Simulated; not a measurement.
# Tb2Bi2, a composed functional: a self-consistent calculation at fixed positions

Program: an electronic-structure code (development build), plane waves with its own PAW datasets. The cell matches entry 9008734 of the Crystallography Open Database, at 1.011 times its volume per atom.

## Input

Lengths are in Å, energies in eV and positions fractional. Keys for the starting density, mixing and convergence are left out.

```yaml
crystal:
  lattice:
    - [3.15150763, 3.15150763, 6.30301527]
    - [-3.15150763, 3.15150763, 0.0]
    - [3.15150763, 3.15150763, 0.0]
  atoms:
    - { symbol: Tb, position: [0.0, 0.0, 0.0], spin: 6.0 }
    - { symbol: Tb, position: [0.5, 0.5, 0.0], spin: -6.0 }
    - { symbol: Bi, position: [0.0, 0.5, 0.5] }
    - { symbol: Bi, position: [0.5, 0.0, 0.5] }
kpoints:
  mp_grid: { grid: [3, 4, 5], shift: [0.5, 0.0, 0.0] }
magnetization:
  spin_polarized: true
scf:
  occupations: { method: gaussian, width: 0.2316 }
  lower_state_search: "off"
hamiltonian:
  pseudopotentials: { kind: paw }
  xc:
    exchange: { pbe: { weight: 1.0, kappa: 1.288, mu: 0.2331 } }
    correlation: { lda: 1.0 }
basis:
  ecutwfc: 420
```

## Result

- Free energy: -45154.7525 eV per cell, -11288.6881 eV per atom (its zero depends on the PAW datasets)
- Energy extrapolated to zero smearing: -45154.6843 eV per cell
- Valence electrons: 68
- k-points at the start of the run: 24
- Spin: collinear
- Total spin moment of the cell: about 0.0 μB

Electrons near each atom are the smooth valence density's integral over a sphere (radii in Å: Tb 1.40, Bi 1.40). The spheres may overlap, only waves up to 11 Å⁻¹ are summed, and the values aren't ionic charges. The spin moments are the program's own, from other spheres that don't overlap.

| Atom | Electrons | Spin moment, μB |
|---|---|---|
| Tb 1 | 16.76 | 5.75 |
| Tb 2 | 16.76 | -5.75 |
| Bi 3 | 13.18 | -0.02 |
| Bi 4 | 13.18 | 0.02 |

Long-wave Fourier components of the smooth valence density, as its integral over the cell times exp(-iG·r), in electrons:

| h k l | d, Å | Re | Im |
|---|---|---|---|
| 0 0 1 | 3.639 | 7.08 | 0.00 |
| 1 1 0 | 3.639 | 7.07 | 0.00 |
| 1 -1 0 | 3.639 | 7.07 | 0.00 |
| 2 0 1 | 3.639 | 7.08 | 0.00 |
| 2 0 0 | 3.151 | 40.8 | 0.00 |
| 1 1 1 | 3.151 | 40.8 | 0.00 |
| 1 -1 1 | 3.151 | 40.8 | 0.00 |
| 1 1 -1 | 2.228 | 28.0 | 0.00 |
| 1 -1 -1 | 2.228 | 28.0 | 0.00 |
| 3 1 1 | 2.228 | 28.0 | 0.00 |
| 3 -1 1 | 2.228 | 28.0 | 0.00 |
| 0 2 0 | 2.228 | 28.0 | 0.00 |
| 2 0 2 | 2.228 | 28.0 | 0.00 |
| 2 0 -1 | 1.900 | 6.69 | 0.00 |

This state isn't known to be the ground state. An open f shell has many self-consistent states, and a run often ends in a higher one.
